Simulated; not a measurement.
# ZnN2C4O4, a composed functional: a self-consistent calculation at fixed positions

Program: an electronic-structure code (development build), plane waves with its own PAW datasets. The system is an isolated atom, molecule or cluster in a periodic box.

## Input

Lengths are in Å, energies in eV and positions fractional. Keys for the starting density, mixing and convergence are left out.

```yaml
crystal:
  lattice:
    - [18.166154, 0.0, 0.0]
    - [0.0, 18.166154, 0.0]
    - [0.0, 0.0, 18.166154]
  atoms:
    - { symbol: Zn, position: [0.5, 0.5, 0.5] }
    - { symbol: "N", position: [0.5878611, 0.5, 0.5] }
    - { symbol: "N", position: [0.5, 0.5878611, 0.5] }
    - { symbol: C, position: [0.386692961, 0.5, 0.5] }
    - { symbol: O, position: [0.323388422, 0.5, 0.5] }
    - { symbol: C, position: [0.5, 0.386692961, 0.5] }
    - { symbol: O, position: [0.5, 0.323388422, 0.5] }
    - { symbol: C, position: [0.5, 0.5, 0.613307039] }
    - { symbol: O, position: [0.5, 0.5, 0.676611578] }
    - { symbol: C, position: [0.5, 0.5, 0.386692961] }
    - { symbol: O, position: [0.5, 0.5, 0.323388422] }
kpoints:
  mp_grid: { grid: [1, 1, 1], shift: [0, 0, 0] }
magnetization:
  spin_polarized: false
scf:
  occupations: { method: gaussian, width: 0.0287 }
hamiltonian:
  pseudopotentials: { kind: paw }
  xc:
    exchange: pbe
    correlation: pbe
    exx: [{ coeff: 0.36, omega: 0.553 }, { coeff: 0.094 }]
basis:
  ecutwfc: 420
```

## Result

- Free energy: -7334.6584 eV per cell, -666.7871 eV per atom (its zero depends on the PAW datasets)
- Valence electrons: 62
- k-points at the start of the run: 1
- Spin: not polarised

Electrons near each atom are the smooth valence density's integral over a sphere (radii in Å: Zn 1.40, N 1.02, C 1.06, O 0.95). The spheres may overlap, only waves up to 11 Å⁻¹ are summed, and the values aren't ionic charges.

| Atom | Electrons |
|---|---|
| Zn 1 | 13.83 |
| N 2 | 4.63 |
| N 3 | 4.63 |
| C 4 | 4.68 |
| O 5 | 5.97 |
| C 6 | 4.68 |
| O 7 | 5.97 |
| C 8 | 4.72 |
| O 9 | 5.99 |
| C 10 | 4.72 |
| O 11 | 5.99 |

Long-wave Fourier components of the smooth valence density, as its integral over the cell times exp(-iG·r), in electrons:

| h k l | d, Å | Re | Im |
|---|---|---|---|
| 0 0 1 | 18.166 | -52.7 | 0.00 |
| 0 1 0 | 18.166 | -56.2 | -5.02 |
| 1 0 0 | 18.166 | -56.2 | -5.02 |
| 0 1 1 | 12.845 | 47.0 | 4.97 |
| 0 1 -1 | 12.845 | 47.0 | 4.97 |
| 1 0 1 | 12.845 | 47.0 | 4.97 |
| 1 0 -1 | 12.845 | 47.0 | 4.97 |
| 1 1 0 | 12.845 | 50.5 | 9.92 |
| 1 -1 0 | 12.845 | 50.6 | 0.00 |
| 1 1 1 | 10.488 | -41.5 | -9.82 |
| 1 1 -1 | 10.488 | -41.5 | -9.82 |
| 1 -1 1 | 10.488 | -41.5 | 0.00 |
| 1 -1 -1 | 10.488 | -41.5 | 0.00 |
| 0 0 2 | 9.083 | 34.0 | 0.00 |

This state isn't known to be the ground state.
